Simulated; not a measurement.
# PbF6Co, PBE: a self-consistent calculation at fixed positions

Program: an electronic-structure code (development build), plane waves with its own PAW datasets. The cell is a known structure type with other elements put in, then strained and with its atoms displaced. It was generated, and needn't be a real material.

## Input

Lengths are in Å, energies in eV and positions fractional. Keys for the starting density, mixing and convergence are left out.

```yaml
crystal:
  lattice:
    - [2.600465, 4.516086, -0.003447]
    - [-2.625505, 4.530543, 0.006298]
    - [-0.000475, -3.014049, 4.722969]
  atoms:
    - { symbol: Pb, position: [0.493369, 0.409085, 0.488797] }
    - { symbol: F, position: [0.235757, 0.569391, 0.768571] }
    - { symbol: F, position: [0.931957, 0.229037, 0.778037] }
    - { symbol: F, position: [0.596021, 0.928502, 0.750674] }
    - { symbol: F, position: [0.748478, 0.347654, 0.201] }
    - { symbol: F, position: [0.019107, 0.748097, 0.215601] }
    - { symbol: F, position: [0.403127, 0.075199, 0.259741] }
    - { symbol: Co, position: [0.00566, 0.0176, 0.004244] }
kpoints:
  mp_grid: { grid: [4, 4, 4], shift: [0.0, 0.0, 0.5] }
magnetization:
  spin_polarized: false
scf:
  occupations: { method: fermi_dirac }
  lower_state_search: "off"
hamiltonian:
  pseudopotentials: { kind: paw }
  xc: pbe
basis:
  ecutwfc: 420
```

## Result

- Free energy: -21877.6928 eV per cell, -2734.7116 eV per atom (its zero depends on the PAW datasets)
- Energy extrapolated to zero smearing: -21877.6205 eV per cell
- Valence electrons: 73
- k-points at the start of the run: 32
- Spin: not polarised

Electrons near each atom are the smooth valence density's integral over a sphere (radii in Å: Pb 1.40, F 0.96, Co 1.39). The spheres may overlap, only waves up to 11 Å⁻¹ are summed, and the values aren't ionic charges.

| Atom | Electrons |
|---|---|
| Pb 1 | 12.43 |
| F 2 | 6.65 |
| F 3 | 6.70 |
| F 4 | 6.58 |
| F 5 | 6.68 |
| F 6 | 6.59 |
| F 7 | 6.87 |
| Co 8 | 16.94 |

Long-wave Fourier components of the smooth valence density, as its integral over the cell times exp(-iG·r), in electrons:

| h k l | d, Å | Re | Im |
|---|---|---|---|
| 0 0 1 | 4.724 | 9.13 | -0.72 |
| 0 1 0 | 4.325 | 8.49 | -9.22 |
| 1 1 -1 | 4.308 | 8.30 | -6.30 |
| 1 0 0 | 4.298 | 6.58 | 0.98 |
| 0 1 -1 | 3.814 | 20.3 | 3.51 |
| 1 1 0 | 3.814 | 19.7 | 6.44 |
| 1 0 -1 | 3.812 | 23.4 | 1.26 |
| 0 1 1 | 2.797 | 15.0 | 0.70 |
| 1 1 -2 | 2.788 | 19.0 | 1.00 |
| 1 0 1 | 2.783 | 22.4 | 1.53 |
| 1 2 -1 | 2.618 | 2.18 | -0.38 |
| 1 -1 0 | 2.613 | 3.53 | -1.19 |
| 2 1 -1 | 2.606 | -0.59 | -1.89 |
| 1 0 -2 | 2.404 | 1.01 | 1.06 |

This state isn't known to be the ground state.
